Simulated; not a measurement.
# YRu2Si2, PBE: a self-consistent calculation at fixed positions

Program: an electronic-structure code (development build), plane waves with its own PAW datasets. The cell is a known structure type with other elements put in, then strained and with its atoms displaced. It was generated, and needn't be a real material.

## Input

Lengths are in Å, energies in eV and positions fractional. Keys for the starting density, mixing and convergence are left out.

```yaml
crystal:
  lattice:
    - [-0.024145, 4.13624, -0.029501]
    - [4.053471, -0.024145, -0.013105]
    - [2.030017, 2.090614, -4.896704]
  atoms:
    - { symbol: "Y", position: [0.026089, 0.03337, 0.960292] }
    - { symbol: Ru, position: [0.737029, 0.26005, 0.503749] }
    - { symbol: Ru, position: [0.204629, 0.679276, 0.539785] }
    - { symbol: Si, position: [0.34664, 0.39772, 0.269512] }
    - { symbol: Si, position: [0.660943, 0.603989, 0.752075] }
kpoints:
  mp_grid: { grid: [5, 5, 4], shift: [0.0, 0.5, 0.0] }
magnetization:
  spin_polarized: false
scf:
  occupations: { method: fermi_dirac }
  lower_state_search: "off"
hamiltonian:
  pseudopotentials: { kind: paw }
  xc: pbe
basis:
  ecutwfc: 420
```

## Result

- Free energy: -16880.3552 eV per cell, -3376.0710 eV per atom (its zero depends on the PAW datasets)
- Energy extrapolated to zero smearing: -16880.3091 eV per cell
- Valence electrons: 51
- k-points at the start of the run: 51
- Spin: not polarised

Electrons near each atom are the smooth valence density's integral over a sphere (radii in Å: Y 1.40, Ru 1.40, Si 1.40). The spheres may overlap, only waves up to 11 Å⁻¹ are summed, and the values aren't ionic charges.

| Atom | Electrons |
|---|---|
| Y 1 | 8.95 |
| Ru 2 | 15.57 |
| Ru 3 | 15.79 |
| Si 4 | 4.10 |
| Si 5 | 4.41 |

Long-wave Fourier components of the smooth valence density, as its integral over the cell times exp(-iG·r), in electrons:

| h k l | d, Å | Re | Im |
|---|---|---|---|
| 0 0 1 | 4.875 | -18.4 | 5.59 |
| 1 0 1 | 3.827 | 3.96 | 0.88 |
| 1 0 0 | 3.788 | 6.92 | -0.61 |
| 0 1 1 | 3.751 | 7.84 | 0.55 |
| 0 1 0 | 3.734 | -2.17 | -2.47 |
| 1 -1 0 | 2.912 | -11.7 | 0.33 |
| 1 1 1 | 2.878 | -10.7 | -5.15 |
| 1 0 2 | 2.573 | 2.87 | 1.42 |
| 0 1 2 | 2.544 | 4.64 | 1.12 |
| 1 0 -1 | 2.538 | 1.61 | -2.76 |
| 0 1 -1 | 2.527 | 10.0 | 0.09 |
| 1 -1 1 | 2.506 | 19.5 | -1.07 |
| 1 1 2 | 2.494 | 19.7 | 2.15 |
| 1 -1 -1 | 2.494 | 19.2 | 1.21 |

This state isn't known to be the ground state.
